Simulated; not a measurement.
# Ge2Ba, a composed functional: a self-consistent calculation at fixed positions

Program: an electronic-structure code (development build), plane waves with its own PAW datasets. The cell is a known structure type with other elements put in, at an estimated volume. It was generated, and needn't be a real material.

## Input

Lengths are in Å, energies in eV and positions fractional. Keys for the starting density, mixing and convergence are left out.

```yaml
crystal:
  lattice:
    - [4.075696, 0.0, 0.0]
    - [-2.037848, 3.529661, 0.0]
    - [0.0, 0.0, 4.400022]
  atoms:
    - { symbol: Ge, position: [0.3333, 0.6667, 0.5] }
    - { symbol: Ge, position: [0.6666, 0.3333, 0.5] }
    - { symbol: Ba, position: [0.0, 0.0, 0.0] }
kpoints:
  mp_grid: { grid: [5, 5, 4], shift: [0.0, 0.0, 0.0] }
magnetization:
  spin_polarized: false
scf:
  occupations: { method: cold, width: 0.029 }
  lower_state_search: "off"
hamiltonian:
  pseudopotentials: { kind: paw }
  xc: { exchange: rpbe, correlation: vwn5 }
basis:
  ecutwfc: 420
```

## Result

- Free energy: -14696.3158 eV per cell, -4898.7719 eV per atom (its zero depends on the PAW datasets)
- Energy extrapolated to zero smearing: -14696.3155 eV per cell
- Valence electrons: 38
- k-points at the start of the run: 27
- Spin: not polarised

Electrons near each atom are the smooth valence density's integral over a sphere (radii in Å: Ge 1.40, Ba 1.40). The spheres may overlap, only waves up to 11 Å⁻¹ are summed, and the values aren't ionic charges.

| Atom | Electrons |
|---|---|
| Ge 1 | 13.38 |
| Ge 2 | 13.38 |
| Ba 3 | 7.64 |

Long-wave Fourier components of the smooth valence density, as the integral over the cell of the density times exp(-iG·r), in electrons:

| h k l | d, Å | Re | Im |
|---|---|---|---|
| 0 0 1 | 4.400 | -17.2 | 0.00 |
| 0 1 0 | 3.530 | -6.14 | 0.00 |
| 1 0 0 | 3.530 | -6.15 | 0.00 |
| 1 -1 0 | 3.530 | -6.15 | 0.00 |
| 0 1 1 | 2.753 | 12.1 | 0.00 |
| 0 1 -1 | 2.753 | 12.1 | 0.00 |
| 1 0 1 | 2.753 | 12.1 | 0.00 |
| 1 0 -1 | 2.753 | 12.1 | 0.00 |
| 1 -1 1 | 2.753 | 12.1 | 0.00 |
| 1 -1 -1 | 2.753 | 12.1 | 0.00 |
| 0 0 2 | 2.200 | 17.0 | 0.00 |
| 1 1 0 | 2.038 | 15.9 | 0.00 |
| 1 -2 0 | 2.038 | 15.9 | 0.00 |
| 2 -1 0 | 2.038 | 15.9 | 0.01 |

This state isn't known to be the ground state.
